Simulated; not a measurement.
# Na8Hg2P4, a composed functional: a self-consistent calculation at fixed positions

Program: an electronic-structure code (development build), plane waves with its own PAW datasets. The cell is a slab in vacuum. It was generated, and needn't be a real material.

## Input

Lengths are in Å, energies in eV and positions fractional. Keys for the starting density, mixing and convergence are left out.

```yaml
crystal:
  lattice:
    - [4.905872, 0.0, 0.0]
    - [-2.444258, 8.428908, 0.0]
    - [0.0, 0.0, 18.002264]
  atoms:
    - { symbol: Na, position: [0.636515, 0.555437, 0.204431] }
    - { symbol: Na, position: [0.097377, 0.460512, 0.436239] }
    - { symbol: Na, position: [0.027257, 0.344609, 0.107341] }
    - { symbol: Na, position: [0.463274, 0.234485, 0.34913] }
    - { symbol: Hg, position: [0.302598, 0.944189, 0.156527] }
    - { symbol: Hg, position: [0.769616, 0.868491, 0.401266] }
    - { symbol: P, position: [0.439275, 0.198509, 0.188017] }
    - { symbol: P, position: [0.901062, 0.131327, 0.414504] }
    - { symbol: P, position: [0.175058, 0.665837, 0.134186] }
    - { symbol: P, position: [0.630224, 0.591946, 0.374776] }
    - { symbol: Na, position: [0.461894, 0.18496, 0.024818] }
    - { symbol: Na, position: [0.927658, 0.13234, 0.246998] }
    - { symbol: Na, position: [0.721437, 0.792542, 0.075001] }
    - { symbol: Na, position: [0.229495, 0.696339, 0.291714] }
kpoints:
  mp_grid: { grid: [4, 2, 1], shift: [0.5, 0.5, 0.0] }
magnetization:
  spin_polarized: false
scf:
  occupations: { method: gaussian, width: 0.0607 }
  lower_state_search: "off"
hamiltonian:
  pseudopotentials: { kind: paw }
  xc: { exchange: { pbe: 0.79, rpbe: 0.21 }, correlation: pbe }
basis:
  ecutwfc: 420
```

## Result

- Free energy: -42555.6823 eV per cell, -3039.6916 eV per atom (its zero depends on the PAW datasets)
- Energy extrapolated to zero smearing: -42555.6729 eV per cell
- Valence electrons: 132
- k-points at the start of the run: 4
- Spin: not polarised

Electrons near each atom are the smooth valence density's integral over a sphere (radii in Å: Na 1.40, Hg 1.40, P 1.39). The spheres may overlap, only waves up to 11 Å⁻¹ are summed, and the values aren't ionic charges.

| Atom | Electrons |
|---|---|
| Na 1 | 8.29 |
| Na 2 | 8.25 |
| Na 3 | 8.26 |
| Na 4 | 8.30 |
| Hg 5 | 18.88 |
| Hg 6 | 18.81 |
| P 7 | 4.69 |
| P 8 | 4.53 |
| P 9 | 4.50 |
| P 10 | 4.44 |
| Na 11 | 8.23 |
| Na 12 | 8.36 |
| Na 13 | 8.26 |
| Na 14 | 8.29 |

Long-wave Fourier components of the smooth valence density, as its integral over the cell times exp(-iG·r), in electrons:

| h k l | d, Å | Re | Im |
|---|---|---|---|
| 0 0 1 | 18.002 | 2.78 | -89.6 |
| 0 0 2 | 9.001 | -7.69 | -3.03 |
| 0 1 0 | 8.429 | 17.0 | 6.42 |
| 0 1 1 | 7.634 | 12.5 | -17.4 |
| 0 1 -1 | 7.634 | -1.38 | 5.76 |
| 0 1 2 | 6.152 | -2.34 | -7.42 |
| 0 1 -2 | 6.152 | 0.55 | 1.58 |
| 0 0 3 | 6.001 | -7.40 | -37.7 |
| 0 1 3 | 4.888 | 5.86 | -12.2 |
| 0 1 -3 | 4.888 | -9.69 | 0.74 |
| 1 0 0 | 4.712 | -4.08 | 0.70 |
| 1 -1 0 | 4.709 | 3.36 | 2.31 |
| 1 0 1 | 4.558 | -14.1 | -12.0 |
| 1 0 -1 | 4.558 | -7.53 | -17.8 |

This state isn't known to be the ground state.
